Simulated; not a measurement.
# Fe2O4, PBE +U: a self-consistent calculation at fixed positions

Program: an electronic-structure code (development build), plane waves with its own PAW datasets. The cell is a known structure type with other elements put in, at an estimated volume. It was generated, and needn't be a real material.

## Input

Lengths are in Å, energies in eV and positions fractional. Keys for the starting density, mixing and convergence are left out.

```yaml
crystal:
  lattice:
    - [4.59164408, 0.0, 0.0]
    - [0.0, 4.59164408, 0.0]
    - [0.0, 0.0, 3.01832493]
  atoms:
    - { symbol: Fe, position: [0.0, 0.0, 0.0], spin: 4.0 }
    - { symbol: Fe, position: [0.5, 0.5, 0.5], spin: 4.0 }
    - { symbol: O, position: [0.304, 0.304, 0.0] }
    - { symbol: O, position: [0.696, 0.696, 0.0] }
    - { symbol: O, position: [0.804, 0.196, 0.5] }
    - { symbol: O, position: [0.196, 0.804, 0.5] }
kpoints:
  mp_grid: { grid: [4, 4, 6], shift: [0.5, 0.5, 0.0] }
magnetization:
  spin_polarized: true
scf:
  occupations: { method: fermi_dirac }
hamiltonian:
  pseudopotentials: { kind: paw }
  xc: pbe
  hubbard:
    projectors: all-electron-ortho-atomic
    sites: [{ species: Fe, l: d, u_eff: 3.66 }]
basis:
  ecutwfc: 420
```

## Result

- Free energy: -11222.8523 eV per cell, -1870.4754 eV per atom (its zero depends on the PAW datasets)
- Energy extrapolated to zero smearing: -11222.8298 eV per cell
- Valence electrons: 56
- k-points at the start of the run: 12
- Spin: collinear
- Total spin moment of the cell: about 8.1 μB

Electrons near each atom are the smooth valence density's integral over a sphere (radii in Å: Fe 1.40, O 0.95). The spheres may overlap, only waves up to 11 Å⁻¹ are summed, and the values aren't ionic charges. The spin moments are the program's own, from other spheres that don't overlap.

| Atom | Electrons | Spin moment, μB |
|---|---|---|
| Fe 1 | 16.02 | 3.53 |
| Fe 2 | 16.02 | 3.53 |
| O 3 | 5.62 | 0.08 |
| O 4 | 5.62 | 0.08 |
| O 5 | 5.62 | 0.08 |
| O 6 | 5.62 | 0.08 |

Long-wave Fourier components of the smooth valence density, as its integral over the cell times exp(-iG·r), in electrons:

| h k l | d, Å | Re | Im |
|---|---|---|---|
| 1 1 0 | 3.247 | 25.1 | 0.00 |
| 1 -1 0 | 3.247 | 25.1 | 0.00 |
| 0 1 1 | 2.522 | 14.8 | 0.00 |
| 0 1 -1 | 2.522 | 14.8 | 0.00 |
| 1 0 1 | 2.522 | 14.8 | 0.00 |
| 1 0 -1 | 2.522 | 14.8 | 0.00 |
| 0 2 0 | 2.296 | 7.76 | 0.00 |
| 2 0 0 | 2.296 | 7.76 | 0.00 |
| 1 1 1 | 2.211 | -12.1 | 0.00 |
| 1 1 -1 | 2.211 | -12.1 | 0.00 |
| 1 -1 1 | 2.211 | 12.1 | 0.00 |
| 1 -1 -1 | 2.211 | 12.1 | 0.00 |
| 1 2 0 | 2.053 | 7.37 | 0.00 |
| 1 -2 0 | 2.053 | -7.37 | 0.00 |

This state isn't known to be the ground state.
